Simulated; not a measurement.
# Ag, PBE: a self-consistent calculation at fixed positions

Program: an electronic-structure code (development build), plane waves with its own PAW datasets. The system is an isolated atom, molecule or cluster in a periodic box.

## Input

Lengths are in Å, energies in eV and positions fractional. Keys for the starting density, mixing and convergence are left out.

```yaml
crystal:
  lattice:
    - [8.970964, 0.0, 0.0]
    - [0.0, 8.970964, 0.0]
    - [0.0, 0.0, 8.970964]
  atoms:
    - { symbol: Ag, position: [0.5, 0.5, 0.5], spin: 1.0 }
kpoints:
  mp_grid: { grid: [1, 1, 1], shift: [0.0, 0.0, 0.0] }
magnetization:
  spin_polarized: true
scf:
  occupations: { method: fermi_dirac }
hamiltonian:
  pseudopotentials: { kind: paw }
  xc: pbe
basis:
  ecutwfc: 420
```

## Result

- Free energy: -7588.0431 eV per cell, -7588.0431 eV per atom (its zero depends on the PAW datasets)
- Energy extrapolated to zero smearing: -7588.0310 eV per cell
- Valence electrons: 19
- k-points at the start of the run: 1
- Spin: collinear
- Total spin moment of the cell: about 0.9 μB

Electrons near each atom are the smooth valence density's integral over a sphere (radii in Å: Ag 1.40). The spheres may overlap, only waves up to 11 Å⁻¹ are summed, and the values aren't ionic charges. The spin moments are the program's own, from other spheres that don't overlap.

| Atom | Electrons | Spin moment, μB |
|---|---|---|
| Ag 1 | 17.79 | 0.94 |

Long-wave Fourier components of the smooth valence density, as its integral over the cell times exp(-iG·r), in electrons:

| h k l | d, Å | Re | Im |
|---|---|---|---|
| 0 0 1 | 8.971 | -18.0 | 0.00 |
| 0 1 0 | 8.971 | -18.0 | 0.00 |
| 1 0 0 | 8.971 | -18.0 | 0.00 |
| 0 1 1 | 6.343 | 17.1 | 0.00 |
| 0 1 -1 | 6.343 | 17.1 | 0.00 |
| 1 0 1 | 6.343 | 17.1 | 0.00 |
| 1 0 -1 | 6.343 | 17.1 | 0.00 |
| 1 1 0 | 6.343 | 17.1 | 0.00 |
| 1 -1 0 | 6.343 | 17.1 | 0.00 |
| 1 1 1 | 5.179 | -16.3 | 0.00 |
| 1 1 -1 | 5.179 | -16.3 | 0.00 |
| 1 -1 1 | 5.179 | -16.3 | 0.00 |
| 1 -1 -1 | 5.179 | -16.3 | 0.00 |
| 0 0 2 | 4.486 | 15.6 | 0.00 |

This state isn't known to be the ground state.
